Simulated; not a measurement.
# Sc2B24, a composed functional: a self-consistent calculation at fixed positions

Program: an electronic-structure code (development build), plane waves with its own PAW datasets. The cell is a slab in vacuum. It was generated, and needn't be a real material.

## Input

Lengths are in Å, energies in eV and positions fractional. Keys for the starting density, mixing and convergence are left out.

```yaml
crystal:
  lattice:
    - [5.228129, 0.0, 0.0]
    - [0.179235, -5.187727, 0.0]
    - [0.0, 0.0, 23.46772208]
  atoms:
    - { symbol: Sc, position: [0.628703, 0.412426, 0.46656111] }
    - { symbol: Sc, position: [0.136393, 0.948226, 0.6341543] }
    - { symbol: B, position: [0.766777, 0.590987, 0.36260301] }
    - { symbol: B, position: [0.286453, 0.107747, 0.52486348] }
    - { symbol: B, position: [0.772004, 0.248418, 0.36728362] }
    - { symbol: B, position: [0.307456, 0.732428, 0.52713306] }
    - { symbol: B, position: [0.401685, 0.258081, 0.3661908] }
    - { symbol: B, position: [0.95169, 0.745722, 0.53036098] }
    - { symbol: B, position: [0.407329, 0.593544, 0.36219962] }
    - { symbol: B, position: [0.938781, 0.080032, 0.52704367] }
    - { symbol: B, position: [0.965978, 0.759048, 0.41472002] }
    - { symbol: B, position: [0.471515, 0.24242, 0.5842097] }
    - { symbol: B, position: [0.270683, 0.748712, 0.41355415] }
    - { symbol: B, position: [0.803054, 0.249342, 0.57831892] }
    - { symbol: B, position: [0.268513, 0.089662, 0.41727796] }
    - { symbol: B, position: [0.782007, 0.579537, 0.58306248] }
    - { symbol: B, position: [0.937243, 0.069987, 0.41866069] }
    - { symbol: B, position: [0.454662, 0.58845, 0.57966745] }
    - { symbol: B, position: [0.780196, 0.931897, 0.47181843] }
    - { symbol: B, position: [0.282026, 0.420764, 0.63195934] }
    - { symbol: B, position: [0.105158, 0.256967, 0.47112979] }
    - { symbol: B, position: [0.618021, 0.747422, 0.63592721] }
    - { symbol: B, position: [0.102393, 0.595988, 0.47486215] }
    - { symbol: B, position: [0.634854, 0.079275, 0.63205106] }
    - { symbol: B, position: [0.452181, 0.92579, 0.46776274] }
    - { symbol: B, position: [0.985491, 0.418653, 0.63780038] }
kpoints:
  mp_grid: { grid: [4, 4, 1], shift: [0.5, 0.0, 0.0] }
magnetization:
  spin_polarized: false
scf:
  occupations: { method: fermi_dirac, width: 0.0701 }
  lower_state_search: "off"
hamiltonian:
  pseudopotentials: { kind: paw }
  xc: { exchange: r2scan, correlation: pbesol }
efield:
  axis: 3
  dipole_correction: true
  amplitude: -0.222
basis:
  ecutwfc: 500
```

## Result

- Free energy: -8052.2875 eV per cell, -309.7034 eV per atom (its zero depends on the PAW datasets)
- Energy extrapolated to zero smearing: -8052.2353 eV per cell
- Valence electrons: 94
- k-points at the start of the run: 8
- Spin: not polarised

Electrons near each atom are the smooth valence density's integral over a sphere (radii in Å: Sc 1.40, B 1.15). The spheres may overlap, only waves up to 11 Å⁻¹ are summed, and the values aren't ionic charges.

| Atom | Electrons |
|---|---|
| Sc 1 | 9.48 |
| Sc 2 | 9.39 |
| B 3 | 2.72 |
| B 4 | 3.20 |
| B 5 | 2.80 |
| B 6 | 3.32 |
| B 7 | 2.89 |
| B 8 | 3.39 |
| B 9 | 2.98 |
| B 10 | 3.57 |
| B 11 | 3.57 |
| B 12 | 3.56 |
| B 13 | 3.59 |
| B 14 | 3.53 |
| B 15 | 3.60 |
| B 16 | 3.52 |
| B 17 | 3.69 |
| B 18 | 3.58 |
| B 19 | 3.48 |
| B 20 | 3.17 |
| B 21 | 3.44 |
| B 22 | 2.94 |
| B 23 | 3.44 |
| B 24 | 3.06 |
| B 25 | 3.36 |
| B 26 | 2.99 |

Long-wave Fourier components of the smooth valence density, as its integral over the cell times exp(-iG·r), in electrons:

| h k l | d, Å | Re | Im |
|---|---|---|---|
| 0 0 1 | 23.468 | -77.4 | 5.54 |
| 0 0 2 | 11.734 | 38.5 | -5.83 |
| 0 0 3 | 7.823 | -1.06 | -0.10 |
| 0 0 4 | 5.867 | -16.3 | 8.45 |
| 1 0 0 | 5.225 | 0.47 | -0.84 |
| 0 1 0 | 5.188 | 0.59 | -1.83 |
| 1 0 1 | 5.100 | 3.43 | 3.54 |
| 1 0 -1 | 5.100 | -3.75 | -3.79 |
| 0 1 1 | 5.065 | -1.67 | 6.95 |
| 0 1 -1 | 5.065 | 1.46 | -3.45 |
| 1 0 2 | 4.773 | -5.10 | -1.93 |
| 1 0 -2 | 4.773 | 3.82 | 6.64 |
| 0 1 2 | 4.745 | 0.77 | -7.82 |
| 0 1 -2 | 4.745 | -3.17 | 4.69 |

This state isn't known to be the ground state.
